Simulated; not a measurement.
# Ni4Mg8Zn, PBE: a self-consistent calculation at fixed positions

Program: an electronic-structure code (development build), plane waves with its own PAW datasets. The cell is a crystal's, with a point defect. It was generated, and needn't be a real material.

## Input

Lengths are in Å, energies in eV and positions fractional. Keys for the starting density, mixing and convergence are left out.

```yaml
crystal:
  lattice:
    - [2.769391, 4.913974, 0.039247]
    - [-2.905129, 4.992343, 0.027516]
    - [0.018648, 0.06127, 9.157315]
  atoms:
    - { symbol: Ni, position: [0.327556, 0.33027, 0.046006] }
    - { symbol: Ni, position: [0.692169, 0.642847, 0.552498] }
    - { symbol: Ni, position: [0.352339, 0.315284, 0.448888] }
    - { symbol: Ni, position: [0.674107, 0.669327, 0.956221] }
    - { symbol: Mg, position: [0.97924, 0.999159, 0.997487] }
    - { symbol: Mg, position: [0.982276, 0.015925, 0.511043] }
    - { symbol: Mg, position: [0.847099, 0.852634, 0.26104] }
    - { symbol: Mg, position: [0.188516, 0.656256, 0.738021] }
    - { symbol: Mg, position: [0.31297, 0.84538, 0.242512] }
    - { symbol: Mg, position: [0.135751, 0.172424, 0.759012] }
    - { symbol: Mg, position: [0.836561, 0.333752, 0.253313] }
    - { symbol: Mg, position: [0.687421, 0.142916, 0.749826] }
    - { symbol: Zn, position: [0.444502, 0.070507, 0.89468] }
kpoints:
  mp_grid: { grid: [4, 4, 2], shift: [0.5, 0.0, 0.5] }
magnetization:
  spin_polarized: false
scf:
  occupations: { method: fermi_dirac }
  lower_state_search: "off"
hamiltonian:
  pseudopotentials: { kind: paw }
  xc: pbe
basis:
  ecutwfc: 420
```

## Result

- Free energy: -42057.4900 eV per cell, -3235.1915 eV per atom (its zero depends on the PAW datasets)
- Energy extrapolated to zero smearing: -42057.3510 eV per cell
- Valence electrons: 164
- k-points at the start of the run: 16
- Spin: not polarised

Electrons near each atom are the smooth valence density's integral over a sphere (radii in Å: Ni 1.38, Mg 1.40, Zn 1.40). The spheres may overlap, only waves up to 11 Å⁻¹ are summed, and the values aren't ionic charges.

| Atom | Electrons |
|---|---|
| Ni 1 | 17.59 |
| Ni 2 | 16.97 |
| Ni 3 | 16.97 |
| Ni 4 | 17.34 |
| Mg 5 | 9.01 |
| Mg 6 | 9.01 |
| Mg 7 | 8.97 |
| Mg 8 | 8.91 |
| Mg 9 | 8.95 |
| Mg 10 | 9.49 |
| Mg 11 | 8.94 |
| Mg 12 | 9.39 |
| Zn 13 | 12.66 |

Long-wave Fourier components of the smooth valence density, as its integral over the cell times exp(-iG·r), in electrons:

| h k l | d, Å | Re | Im |
|---|---|---|---|
| 0 0 1 | 9.157 | 8.91 | 7.77 |
| 0 1 0 | 4.982 | 4.54 | -8.13 |
| 1 1 0 | 4.951 | -15.4 | 2.48 |
| 1 0 0 | 4.865 | -11.6 | 0.75 |
| 0 0 2 | 4.578 | 21.4 | 8.75 |
| 0 1 1 | 4.382 | 7.93 | 2.81 |
| 1 1 1 | 4.380 | -7.03 | -5.77 |
| 0 1 -1 | 4.371 | 8.68 | -5.48 |
| 1 1 -1 | 4.331 | -12.5 | 5.65 |
| 1 0 1 | 4.315 | -9.72 | -9.34 |
| 1 0 -1 | 4.278 | -5.51 | -0.89 |
| 1 1 2 | 3.384 | -25.4 | -9.19 |
| 0 1 2 | 3.376 | -9.05 | 7.89 |
| 0 1 -2 | 3.366 | -22.3 | -12.8 |

This state isn't known to be the ground state.
